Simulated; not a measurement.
# In3Rh3Dy3, PBE: a self-consistent calculation at fixed positions

Program: an electronic-structure code (development build), plane waves with its own PAW datasets. The cell matches entry 1524355 of the Crystallography Open Database, at 1.020 times its volume per atom.

## Input

Lengths are in Å, energies in eV and positions fractional. Keys for the starting density, mixing and convergence are left out.

```yaml
crystal:
  lattice:
    - [7.51828, 0.0, 0.0]
    - [-3.75914, 6.511022, 0.0]
    - [0.0, 0.0, 3.906084]
  atoms:
    - { symbol: In, position: [0.245, 0.0, 0.0] }
    - { symbol: In, position: [0.755, 0.755, 0.0] }
    - { symbol: In, position: [0.0, 0.245, 0.0] }
    - { symbol: Rh, position: [0.0, 0.0, 0.5] }
    - { symbol: Rh, position: [0.3333, 0.6667, 0.0] }
    - { symbol: Rh, position: [0.6667, 0.3333, 0.0] }
    - { symbol: Dy, position: [0.585, 0.0, 0.5] }
    - { symbol: Dy, position: [0.415, 0.415, 0.5] }
    - { symbol: Dy, position: [0.0, 0.585, 0.5] }
kpoints:
  mp_grid: { grid: [3, 3, 5], shift: [0.0, 0.0, 0.5] }
magnetization:
  spin_polarized: false
scf:
  occupations: { method: fermi_dirac }
  lower_state_search: "off"
hamiltonian:
  pseudopotentials: { kind: paw }
  xc: pbe
basis:
  ecutwfc: 420
```

## Result

- Free energy: -67813.6860 eV per cell, -7534.8540 eV per atom (its zero depends on the PAW datasets)
- Energy extrapolated to zero smearing: -67812.5157 eV per cell
- Valence electrons: 150
- k-points at the start of the run: 12
- Spin: not polarised

Electrons near each atom are the smooth valence density's integral over a sphere (radii in Å: In 1.40, Rh 1.40, Dy 1.40). The spheres may overlap, only waves up to 11 Å⁻¹ are summed, and the values aren't ionic charges.

| Atom | Electrons |
|---|---|
| In 1 | 11.63 |
| In 2 | 11.63 |
| In 3 | 11.63 |
| Rh 4 | 16.44 |
| Rh 5 | 16.23 |
| Rh 6 | 16.23 |
| Dy 7 | 17.93 |
| Dy 8 | 17.92 |
| Dy 9 | 17.93 |

Long-wave Fourier components of the smooth valence density, as its integral over the cell times exp(-iG·r), in electrons:

| h k l | d, Å | Re | Im |
|---|---|---|---|
| 0 1 0 | 6.511 | -0.74 | 0.00 |
| 1 0 0 | 6.511 | -0.74 | 0.00 |
| 1 -1 0 | 6.511 | -0.76 | 0.00 |
| 0 0 1 | 3.906 | -4.06 | 0.00 |
| 1 1 0 | 3.759 | 11.4 | 10.2 |
| 1 -2 0 | 3.759 | 11.4 | 10.2 |
| 2 -1 0 | 3.759 | 11.4 | -10.2 |
| 0 1 1 | 3.350 | -4.86 | 0.00 |
| 0 1 -1 | 3.350 | -4.86 | 0.00 |
| 1 0 1 | 3.350 | -4.86 | 0.00 |
| 1 0 -1 | 3.350 | -4.86 | 0.00 |
| 1 -1 1 | 3.350 | -4.87 | 0.00 |
| 1 -1 -1 | 3.350 | -4.87 | 0.00 |
| 0 2 0 | 3.256 | 18.2 | 0.00 |

This state isn't known to be the ground state.
